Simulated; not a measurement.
# K2Zn2As2, r2SCAN: a self-consistent calculation at fixed positions

Program: an electronic-structure code (development build), plane waves with its own PAW datasets. The cell is a slab in vacuum. It was generated, and needn't be a real material.

## Input

Lengths are in Å, energies in eV and positions fractional. Keys for the starting density, mixing and convergence are left out.

```yaml
crystal:
  lattice:
    - [4.221943, 0.0, 0.0]
    - [0.077691, -10.645743, 0.0]
    - [0.0, 0.0, 19.71916007]
  atoms:
    - { symbol: K, position: [0.749086, 0.982555, 0.49930634] }
    - { symbol: K, position: [0.784333, 0.479886, 0.50011739] }
    - { symbol: Zn, position: [0.270246, 0.735008, 0.43600192] }
    - { symbol: Zn, position: [0.249052, 0.237285, 0.56857785] }
    - { symbol: As, position: [0.264273, 0.247984, 0.43105284] }
    - { symbol: As, position: [0.251238, 0.747448, 0.56894716] }
kpoints:
  mp_grid: { grid: [4, 2, 1], shift: [0.5, 0.5, 0.0] }
magnetization:
  spin_polarized: false
scf:
  occupations: { method: fermi_dirac }
  lower_state_search: "off"
hamiltonian:
  pseudopotentials: { kind: paw }
  xc: r2scan
efield:
  axis: 3
  dipole_correction: true
basis:
  ecutwfc: 500
```

## Result

- Free energy: -19461.6480 eV per cell, -3243.6080 eV per atom (its zero depends on the PAW datasets)
- Energy extrapolated to zero smearing: -19461.5398 eV per cell
- Valence electrons: 72
- k-points at the start of the run: 4
- Spin: not polarised

Electrons near each atom are the smooth valence density's integral over a sphere (radii in Å: K 1.40, Zn 1.40, As 1.40). The spheres may overlap, only waves up to 11 Å⁻¹ are summed, and the values aren't ionic charges.

| Atom | Electrons |
|---|---|
| K 1 | 7.82 |
| K 2 | 7.82 |
| Zn 3 | 10.89 |
| Zn 4 | 10.87 |
| As 5 | 13.66 |
| As 6 | 13.68 |

Long-wave Fourier components of the smooth valence density, as its integral over the cell times exp(-iG·r), in electrons:

| h k l | d, Å | Re | Im |
|---|---|---|---|
| 0 0 1 | 19.719 | -66.3 | 0.28 |
| 0 1 0 | 10.646 | -0.20 | -0.16 |
| 0 0 2 | 9.860 | 50.7 | -0.38 |
| 0 1 1 | 9.368 | -2.74 | 0.61 |
| 0 1 -1 | 9.368 | 3.12 | -0.57 |
| 0 1 2 | 7.234 | 4.81 | -0.70 |
| 0 1 -2 | 7.234 | -5.14 | 1.37 |
| 0 0 3 | 6.573 | -29.5 | 0.22 |
| 0 1 3 | 5.593 | -5.48 | 0.52 |
| 0 1 -3 | 5.593 | 5.72 | -2.01 |
| 0 2 0 | 5.323 | -32.9 | -1.08 |
| 0 2 1 | 5.139 | 28.5 | 0.38 |
| 0 2 -1 | 5.139 | 28.5 | 1.02 |
| 0 0 4 | 4.930 | 7.95 | 0.21 |

This state isn't known to be the ground state.
